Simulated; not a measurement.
# Zn2P2Ce, a composed functional: a self-consistent calculation at fixed positions

Program: an electronic-structure code (development build), plane waves with its own PAW datasets. The cell is a known structure type with other elements put in, at an estimated volume. It was generated, and needn't be a real material.

## Input

Lengths are in Å, energies in eV and positions fractional. Keys for the starting density, mixing and convergence are left out.

```yaml
crystal:
  lattice:
    - [2.08844584, 3.61729507, 0.0]
    - [-2.08844584, 3.61729507, 0.0]
    - [0.0, 0.0, 7.07113405]
  atoms:
    - { symbol: Zn, position: [0.3333, 0.3334, 0.6318] }
    - { symbol: Zn, position: [0.6667, 0.6666, 0.3682] }
    - { symbol: P, position: [0.3333, 0.3334, 0.2606] }
    - { symbol: P, position: [0.6667, 0.6666, 0.7394] }
    - { symbol: Ce, position: [0.0, 0.0, 0.0] }
kpoints:
  mp_grid: { grid: [5, 5, 3], shift: [0.0, 0.0, 0.5] }
magnetization:
  spin_polarized: false
scf:
  occupations: { method: fermi_dirac }
  lower_state_search: standard
hamiltonian:
  pseudopotentials: { kind: paw }
  xc: { exchange: r2scan, correlation: pbe }
basis:
  ecutwfc: 500
```

## Result

- Free energy: -14761.2809 eV per cell, -2952.2562 eV per atom (its zero depends on the PAW datasets)
- Energy extrapolated to zero smearing: -14761.1664 eV per cell
- Valence electrons: 46
- k-points at the start of the run: 24
- Spin: not polarised

Electrons near each atom are the smooth valence density's integral over a sphere (radii in Å: Zn 1.40, P 1.39, Ce 1.40). The spheres may overlap, only waves up to 11 Å⁻¹ are summed, and the values aren't ionic charges.

| Atom | Electrons |
|---|---|
| Zn 1 | 11.17 |
| Zn 2 | 11.17 |
| P 3 | 4.65 |
| P 4 | 4.65 |
| Ce 5 | 9.25 |

Long-wave Fourier components of the smooth valence density, as its integral over the cell times exp(-iG·r), in electrons:

| h k l | d, Å | Re | Im |
|---|---|---|---|
| 0 0 1 | 7.071 | -5.73 | 0.00 |
| 1 0 0 | 3.617 | -5.81 | 0.00 |
| 1 1 0 | 3.617 | -5.81 | 0.00 |
| 0 1 0 | 3.617 | -5.82 | 0.00 |
| 0 0 2 | 3.536 | -0.69 | 0.00 |
| 1 0 1 | 3.220 | 18.6 | 0.00 |
| 1 0 -1 | 3.220 | 3.56 | 0.00 |
| 1 1 1 | 3.220 | 3.56 | 0.00 |
| 1 1 -1 | 3.220 | 18.6 | 0.00 |
| 0 1 1 | 3.220 | 18.6 | 0.00 |
| 0 1 -1 | 3.220 | 3.57 | 0.00 |
| 1 0 2 | 2.528 | -7.89 | 0.00 |
| 1 0 -2 | 2.528 | 17.9 | 0.00 |
| 1 1 2 | 2.528 | 17.9 | 0.00 |

This state isn't known to be the ground state.
